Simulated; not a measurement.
# V2O2Cl2, PBE +U: a self-consistent calculation at fixed positions

Program: an electronic-structure code (development build), plane waves with its own PAW datasets. The cell is a slab in vacuum. It was generated, and needn't be a real material.

## Input

Lengths are in Å, energies in eV and positions fractional. Keys for the starting density, mixing and convergence are left out.

```yaml
crystal:
  lattice:
    - [7.745542, 0.0, 0.0]
    - [-0.060316, -3.524883, 0.0]
    - [0.0, 0.0, 16.472805]
  atoms:
    - { symbol: V, position: [0.078257, 0.514605, 0.051768] }
    - { symbol: V, position: [0.942926, 0.007855, 0.163556] }
    - { symbol: O, position: [0.946222, 0.008672, 0.055554] }
    - { symbol: O, position: [0.065289, 0.492829, 0.161906] }
    - { symbol: Cl, position: [0.317213, 0.992024, 0.053258] }
    - { symbol: Cl, position: [0.71455, 0.473864, 0.16819] }
kpoints:
  mp_grid: { grid: [3, 5, 1], shift: [0.5, 0.0, 0.0] }
magnetization:
  spin_polarized: true
scf:
  occupations: { method: fermi_dirac }
hamiltonian:
  pseudopotentials: { kind: paw }
  xc: pbe
  hubbard:
    projectors: all-electron-ortho-atomic
    sites: [{ species: V, l: d, u_eff: 4.54 }]
basis:
  ecutwfc: 420
```

## Result

- Free energy: -9116.5382 eV per cell, -1519.4230 eV per atom (its zero depends on the PAW datasets)
- Energy extrapolated to zero smearing: -9116.5382 eV per cell
- Valence electrons: 52
- k-points at the start of the run: 8
- Spin: collinear
- Total spin moment of the cell: about 4.0 μB

Electrons near each atom are the smooth valence density's integral over a sphere (radii in Å: V 1.40, O 0.95, Cl 1.28). The spheres may overlap, only waves up to 11 Å⁻¹ are summed, and the values aren't ionic charges. The spin moments are the program's own, from other spheres that don't overlap.

| Atom | Electrons | Spin moment, μB |
|---|---|---|
| V 1 | 12.45 | 1.49 |
| V 2 | 12.70 | 1.42 |
| O 3 | 5.77 | -0.06 |
| O 4 | 5.77 | -0.08 |
| Cl 5 | 6.21 | -0.03 |
| Cl 6 | 6.24 | -0.02 |

Long-wave Fourier components of the smooth valence density, as its integral over the cell times exp(-iG·r), in electrons:

| h k l | d, Å | Re | Im |
|---|---|---|---|
| 0 0 1 | 16.473 | 37.2 | -30.3 |
| 0 0 2 | 8.236 | 7.55 | -36.4 |
| 1 0 0 | 7.744 | 28.0 | -1.39 |
| 1 0 1 | 7.008 | 23.8 | -21.6 |
| 1 0 -1 | 7.008 | 16.1 | 12.0 |
| 1 0 2 | 5.642 | 4.49 | -31.1 |
| 1 0 -2 | 5.642 | 2.47 | 9.99 |
| 0 0 3 | 5.491 | -10.3 | -19.9 |
| 1 0 3 | 4.479 | -13.5 | -22.1 |
| 1 0 -3 | 4.479 | -0.41 | 0.49 |
| 0 0 4 | 4.118 | -6.44 | -2.83 |
| 2 0 0 | 3.872 | 12.4 | -0.68 |
| 2 0 1 | 3.769 | 9.23 | -8.22 |
| 2 0 -1 | 3.769 | 9.05 | 6.48 |

This state isn't known to be the ground state.
